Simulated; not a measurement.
# Pr2Rb2P8, PBE: a self-consistent calculation at fixed positions

Program: an electronic-structure code (development build), plane waves with its own PAW datasets. The cell is a known structure type with other elements put in, then strained and with its atoms displaced. It was generated, and needn't be a real material.

## Input

Lengths are in Å, energies in eV and positions fractional. Keys for the starting density, mixing and convergence are left out.

```yaml
crystal:
  lattice:
    - [6.316734, -0.062279, -0.028057]
    - [-0.062279, 6.219879, -0.047323]
    - [-0.0367, -0.061901, 8.291148]
  atoms:
    - { symbol: Pr, position: [0.208528, 0.279536, 0.535465] }
    - { symbol: Pr, position: [0.810008, 0.763573, 0.466997] }
    - { symbol: Rb, position: [0.283453, 0.284228, 0.02365] }
    - { symbol: Rb, position: [0.780251, 0.752243, 0.02972] }
    - { symbol: P, position: [0.599049, 0.120467, 0.273304] }
    - { symbol: P, position: [0.367151, 0.580255, 0.295635] }
    - { symbol: P, position: [0.919155, 0.389251, 0.289004] }
    - { symbol: P, position: [0.081921, 0.928112, 0.263875] }
    - { symbol: P, position: [0.608546, 0.384229, 0.719265] }
    - { symbol: P, position: [0.379277, 0.839355, 0.728798] }
    - { symbol: P, position: [0.903323, 0.113636, 0.733792] }
    - { symbol: P, position: [0.144629, 0.616971, 0.684043] }
kpoints:
  mp_grid: { grid: [3, 3, 2], shift: [0.0, 0.5, 0.5] }
magnetization:
  spin_polarized: false
scf:
  occupations: { method: fermi_dirac }
  lower_state_search: "off"
hamiltonian:
  pseudopotentials: { kind: paw }
  xc: pbe
basis:
  ecutwfc: 420
```

## Result

- Free energy: -26448.3801 eV per cell, -2204.0317 eV per atom (its zero depends on the PAW datasets)
- Energy extrapolated to zero smearing: -26447.9971 eV per cell
- Valence electrons: 84
- k-points at the start of the run: 9
- Spin: not polarised

Electrons near each atom are the smooth valence density's integral over a sphere (radii in Å: Pr 1.40, Rb 1.40, P 1.39). The spheres may overlap, only waves up to 11 Å⁻¹ are summed, and the values aren't ionic charges.

| Atom | Electrons |
|---|---|
| Pr 1 | 10.55 |
| Pr 2 | 10.42 |
| Rb 3 | 7.53 |
| Rb 4 | 7.52 |
| P 5 | 4.09 |
| P 6 | 4.09 |
| P 7 | 4.26 |
| P 8 | 4.26 |
| P 9 | 4.10 |
| P 10 | 4.40 |
| P 11 | 4.23 |
| P 12 | 4.79 |

Long-wave Fourier components of the smooth valence density, as its integral over the cell times exp(-iG·r), in electrons:

| h k l | d, Å | Re | Im |
|---|---|---|---|
| 0 0 1 | 8.290 | -13.6 | -2.67 |
| 1 0 0 | 6.316 | 7.21 | -2.12 |
| 0 1 0 | 6.218 | -3.33 | -0.64 |
| 1 0 -1 | 5.046 | -10.3 | 2.80 |
| 0 1 -1 | 5.011 | -0.75 | 0.56 |
| 1 0 1 | 5.002 | -1.91 | -0.20 |
| 0 1 1 | 4.939 | 3.88 | -1.34 |
| 1 -1 0 | 4.476 | 19.3 | 2.17 |
| 1 1 0 | 4.388 | -15.8 | 7.72 |
| 0 0 2 | 4.145 | 4.26 | -4.31 |
| 1 -1 1 | 3.946 | -3.07 | -5.36 |
| 1 -1 -1 | 3.931 | 1.16 | -0.06 |
| 1 1 -1 | 3.905 | -0.43 | -4.11 |
| 1 1 1 | 3.851 | 4.61 | 3.52 |

This state isn't known to be the ground state.
